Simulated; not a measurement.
# S2, PBE: a self-consistent calculation at fixed positions

Program: an electronic-structure code (development build), plane waves with its own PAW datasets. The cell is a known structure type with other elements put in, at an estimated volume. It was generated, and needn't be a real material.

## Input

Lengths are in Å, energies in eV and positions fractional. Keys for the starting density, mixing and convergence are left out.

```yaml
crystal:
  lattice:
    - [2.090684, 3.621165, 0.0]
    - [-2.090684, 3.621165, 0.0]
    - [0.0, -2.41411, 5.006273]
  atoms:
    - { symbol: S, position: [0.0577, 0.0577, 0.1731] }
    - { symbol: S, position: [0.9423, 0.9423, 0.8269] }
kpoints:
  mp_grid: { grid: [5, 5, 4], shift: [0.5, 0.5, 0.0] }
magnetization:
  spin_polarized: false
scf:
  occupations: { method: fermi_dirac }
  lower_state_search: "off"
hamiltonian:
  pseudopotentials: { kind: paw }
  xc: pbe
basis:
  ecutwfc: 420
```

## Result

- Free energy: -1802.4371 eV per cell, -901.2186 eV per atom (its zero depends on the PAW datasets)
- Energy extrapolated to zero smearing: -1802.3889 eV per cell
- Valence electrons: 12
- k-points at the start of the run: 33
- Spin: not polarised

Electrons near each atom are the smooth valence density's integral over a sphere (radii in Å: S 1.32). The spheres may overlap, only waves up to 11 Å⁻¹ are summed, and the values aren't ionic charges.

| Atom | Electrons |
|---|---|
| S 1 | 5.67 |
| S 2 | 5.67 |

Long-wave Fourier components of the smooth valence density, as its integral over the cell times exp(-iG·r), in electrons:

| h k l | d, Å | Re | Im |
|---|---|---|---|
| 0 0 1 | 5.006 | 4.06 | 0.00 |
| 0 1 0 | 3.520 | 5.96 | 0.00 |
| 1 1 -1 | 3.520 | 5.95 | 0.00 |
| 1 0 0 | 3.520 | 5.96 | 0.00 |
| 1 1 0 | 3.262 | 4.37 | 0.00 |
| 0 1 -1 | 3.262 | 4.37 | 0.00 |
| 1 0 -1 | 3.262 | 4.37 | 0.00 |
| 0 1 1 | 2.607 | 0.59 | 0.00 |
| 1 0 1 | 2.607 | 0.59 | 0.00 |
| 1 1 -2 | 2.607 | 0.59 | 0.00 |
| 0 0 2 | 2.503 | -2.00 | 0.00 |
| 1 1 1 | 2.312 | -0.56 | 0.00 |
| 0 1 -2 | 2.312 | -0.56 | 0.00 |
| 1 0 -2 | 2.312 | -0.56 | 0.00 |

This state isn't known to be the ground state.
